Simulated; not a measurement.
# Te2U2O2, PBE +U: a self-consistent calculation at fixed positions

Program: an electronic-structure code (development build), plane waves with its own PAW datasets. The cell matches entry 1535734 of the Crystallography Open Database, at 1.033 times its volume per atom.

## Input

Lengths are in Å, energies in eV and positions fractional. Keys for the starting density, mixing and convergence are left out.

```yaml
crystal:
  lattice:
    - [4.055853, 0.0, 0.0]
    - [0.0, 4.055853, 0.0]
    - [0.0, 0.0, 7.582989]
  atoms:
    - { symbol: Te, position: [0.0, 0.5, 0.635] }
    - { symbol: Te, position: [0.5, 0.0, 0.365] }
    - { symbol: U, position: [0.0, 0.5, 0.17], spin: 2, spin_axis: [-0.23148, 0.51693, -0.82413] }
    - { symbol: U, position: [0.5, 0.0, 0.83], spin: 2, spin_axis: [-0.46667, -0.22788, 0.85457] }
    - { symbol: O, position: [0.0, 0.0, 0.0] }
    - { symbol: O, position: [0.5, 0.5, 0.0] }
kpoints:
  mp_grid: { grid: [5, 5, 3], shift: [0.0, 0.0, 0.5] }
magnetization:
  noncollinear: true
  spin_orbit: false
scf:
  occupations: { method: fermi_dirac }
hamiltonian:
  pseudopotentials: { kind: paw }
  xc: pbe
  hubbard:
    sites: [{ species: U, l: f, u_eff: 6.09 }]
    projectors: all-electron-ortho-atomic
basis:
  ecutwfc: 420
```

## Result

- Free energy: -43278.2723 eV per cell, -7213.0454 eV per atom (its zero depends on the PAW datasets)
- Energy extrapolated to zero smearing: -43278.2660 eV per cell
- Valence electrons: 72
- k-points at the start of the run: 75
- Spin: spinor wavefunctions
- Total spin moment of the cell: about (0.6, 1.6, -3.7) μB

Electrons near each atom are the smooth valence density's integral over a sphere (radii in Å: Te 1.40, U 1.40, O 0.95). The spheres may overlap, only waves up to 11 Å⁻¹ are summed, and the values aren't ionic charges. The spin moments are the program's own, under a smooth weight round each atom that overlaps its neighbours', so an atom can show some of a neighbour's spin and they needn't add up to the total.

| Atom | Electrons | Spin moment (x, y, z), μB |
|---|---|---|
| Te 1 | 14.25 | -0.01, -0.01, 0.04 |
| Te 2 | 14.25 | -0.01, -0.01, 0.04 |
| U 3 | 10.69 | 0.30, 0.67, -1.57 |
| U 4 | 10.69 | 0.24, 0.68, -1.57 |
| O 5 | 5.72 | 0.01, 0.02, -0.04 |
| O 6 | 5.72 | 0.01, 0.02, -0.04 |

Eigenvalues of the Hubbard occupation matrices (spin and orbital together):

- U 3 5f: 0.01 0.01 0.03 0.03 0.03 0.03 0.04 0.04 0.05 0.06 0.06 0.10 0.99 0.99
- U 4 5f: 0.01 0.01 0.03 0.03 0.03 0.03 0.04 0.04 0.05 0.06 0.06 0.10 0.99 0.99

Long-wave Fourier components of the smooth valence density, as the integral over the cell of the density times exp(-iG·r), in electrons:

| h k l | d, Å | Re | Im |
|---|---|---|---|
| 0 0 1 | 7.583 | 3.51 | 0.00 |
| 0 0 2 | 3.792 | -0.85 | 0.00 |
| 0 1 1 | 3.576 | 0.00 | -4.17 |
| 0 1 -1 | 3.576 | 0.00 | 4.17 |
| 1 0 1 | 3.576 | 0.00 | 4.17 |
| 1 0 -1 | 3.576 | 0.00 | -4.17 |
| 1 1 0 | 2.868 | -19.3 | 0.00 |
| 1 -1 0 | 2.868 | -19.3 | 0.00 |
| 0 1 2 | 2.770 | 0.00 | 25.2 |
| 0 1 -2 | 2.770 | 0.00 | -25.2 |
| 1 0 2 | 2.770 | 0.00 | -25.2 |
| 1 0 -2 | 2.770 | 0.00 | 25.2 |
| 1 1 1 | 2.683 | 15.3 | 0.00 |
| 1 1 -1 | 2.683 | 15.3 | 0.00 |

This state isn't known to be the ground state. An open f shell has many self-consistent states, and a run often ends in a higher one.
